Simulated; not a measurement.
# AuIn2, PBE: a self-consistent calculation at fixed positions

Program: an electronic-structure code (development build), plane waves with its own PAW datasets. The cell is strained, with displaced atoms. It was generated, and needn't be a real material.

## Input

Lengths are in Å, energies in eV and positions fractional. Keys for the starting density, mixing and convergence are left out.

```yaml
crystal:
  lattice:
    - [0.008728, 3.158649, 3.207482]
    - [3.269772, 0.008276, 3.207935]
    - [3.25717, 3.1465, 0.020877]
  atoms:
    - { symbol: Au, position: [0.015181, 0.998191, 0.989789] }
    - { symbol: In, position: [0.23188, 0.241479, 0.259176] }
    - { symbol: In, position: [0.739572, 0.765337, 0.815674] }
kpoints:
  mp_grid: { grid: [5, 5, 5], shift: [0.0, 0.5, 0.0] }
magnetization:
  spin_polarized: false
scf:
  occupations: { method: fermi_dirac }
  lower_state_search: "off"
hamiltonian:
  pseudopotentials: { kind: paw }
  xc: pbe
basis:
  ecutwfc: 420
```

## Result

- Free energy: -24345.1369 eV per cell, -8115.0456 eV per atom (its zero depends on the PAW datasets)
- Energy extrapolated to zero smearing: -24345.1244 eV per cell
- Valence electrons: 45
- k-points at the start of the run: 63
- Spin: not polarised

Electrons near each atom are the smooth valence density's integral over a sphere (radii in Å: Au 1.40, In 1.40). The spheres may overlap, only waves up to 11 Å⁻¹ are summed, and the values aren't ionic charges.

| Atom | Electrons |
|---|---|
| Au 1 | 18.10 |
| In 2 | 11.57 |
| In 3 | 11.61 |

Long-wave Fourier components of the smooth valence density, as its integral over the cell times exp(-iG·r), in electrons:

| h k l | d, Å | Re | Im |
|---|---|---|---|
| 1 1 1 | 3.710 | 8.94 | 0.55 |
| 1 0 0 | 3.697 | 14.0 | -1.28 |
| 0 1 0 | 3.697 | 15.0 | 0.13 |
| 0 0 1 | 3.678 | 16.6 | 0.17 |
| 0 1 1 | 3.259 | -2.63 | 4.92 |
| 1 1 0 | 3.197 | -3.50 | -2.12 |
| 1 0 1 | 3.148 | -3.06 | 1.86 |
| 1 2 1 | 2.290 | 19.0 | -2.05 |
| 1 0 -1 | 2.275 | 19.0 | 2.21 |
| 1 -1 0 | 2.266 | 19.5 | 0.34 |
| 1 1 2 | 2.263 | 17.7 | -3.55 |
| 2 1 1 | 2.251 | 18.9 | -1.77 |
| 0 1 -1 | 2.236 | 19.0 | 1.90 |
| 1 2 2 | 1.960 | 10.9 | -1.51 |

This state isn't known to be the ground state.
